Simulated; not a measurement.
# BaGe2H, PBE: a self-consistent calculation at fixed positions

Program: an electronic-structure code (development build), plane waves with its own PAW datasets. The cell is a known structure type with other elements put in, then strained and with its atoms displaced. It was generated, and needn't be a real material.

## Input

Lengths are in Å, energies in eV and positions fractional. Keys for the starting density, mixing and convergence are left out.

```yaml
crystal:
  lattice:
    - [2.247501, 3.709756, 0.018162]
    - [-2.286807, 3.732449, -0.015413]
    - [0.040308, 0.001905, 5.228379]
  atoms:
    - { symbol: Ba, position: [0.015587, 0.999786, 0.002075] }
    - { symbol: Ge, position: [0.672794, 0.677693, 0.536864] }
    - { symbol: Ge, position: [0.341072, 0.321448, 0.462835] }
    - { symbol: H, position: [0.646028, 0.675149, 0.885553] }
kpoints:
  mp_grid: { grid: [5, 5, 4], shift: [0.5, 0.5, 0.0] }
magnetization:
  spin_polarized: false
scf:
  occupations: { method: fermi_dirac }
  lower_state_search: "off"
hamiltonian:
  pseudopotentials: { kind: paw }
  xc: pbe
basis:
  ecutwfc: 420
```

## Result

- Free energy: -14556.6342 eV per cell, -3639.1586 eV per atom (its zero depends on the PAW datasets)
- Energy extrapolated to zero smearing: -14556.6081 eV per cell
- Valence electrons: 39
- k-points at the start of the run: 51
- Spin: not polarised

Electrons near each atom are the smooth valence density's integral over a sphere (radii in Å: Ba 1.40, Ge 1.40, H 0.66). The spheres may overlap, only waves up to 11 Å⁻¹ are summed, and the values aren't ionic charges.

| Atom | Electrons |
|---|---|
| Ba 1 | 7.37 |
| Ge 2 | 12.96 |
| Ge 3 | 12.95 |
| H 4 | 0.65 |

Long-wave Fourier components of the smooth valence density, as its integral over the cell times exp(-iG·r), in electrons:

| h k l | d, Å | Re | Im |
|---|---|---|---|
| 0 0 1 | 5.228 | -16.3 | 0.45 |
| 0 1 0 | 3.890 | -4.96 | 0.63 |
| 1 0 0 | 3.854 | -6.64 | 0.57 |
| 1 1 0 | 3.721 | -7.67 | -0.62 |
| 0 1 -1 | 3.140 | 16.4 | 0.78 |
| 1 0 1 | 3.122 | 8.66 | -0.44 |
| 0 1 1 | 3.102 | 7.20 | 0.30 |
| 1 0 -1 | 3.083 | 17.1 | -0.19 |
| 1 1 1 | 3.033 | 17.9 | -1.63 |
| 1 1 -1 | 3.030 | 9.59 | -0.92 |
| 0 0 2 | 2.614 | 18.4 | 0.57 |
| 1 -1 0 | 2.267 | 18.2 | -0.81 |
| 1 2 0 | 2.186 | 17.4 | -0.71 |
| 0 1 -2 | 2.182 | -10.4 | 0.44 |

This state isn't known to be the ground state.
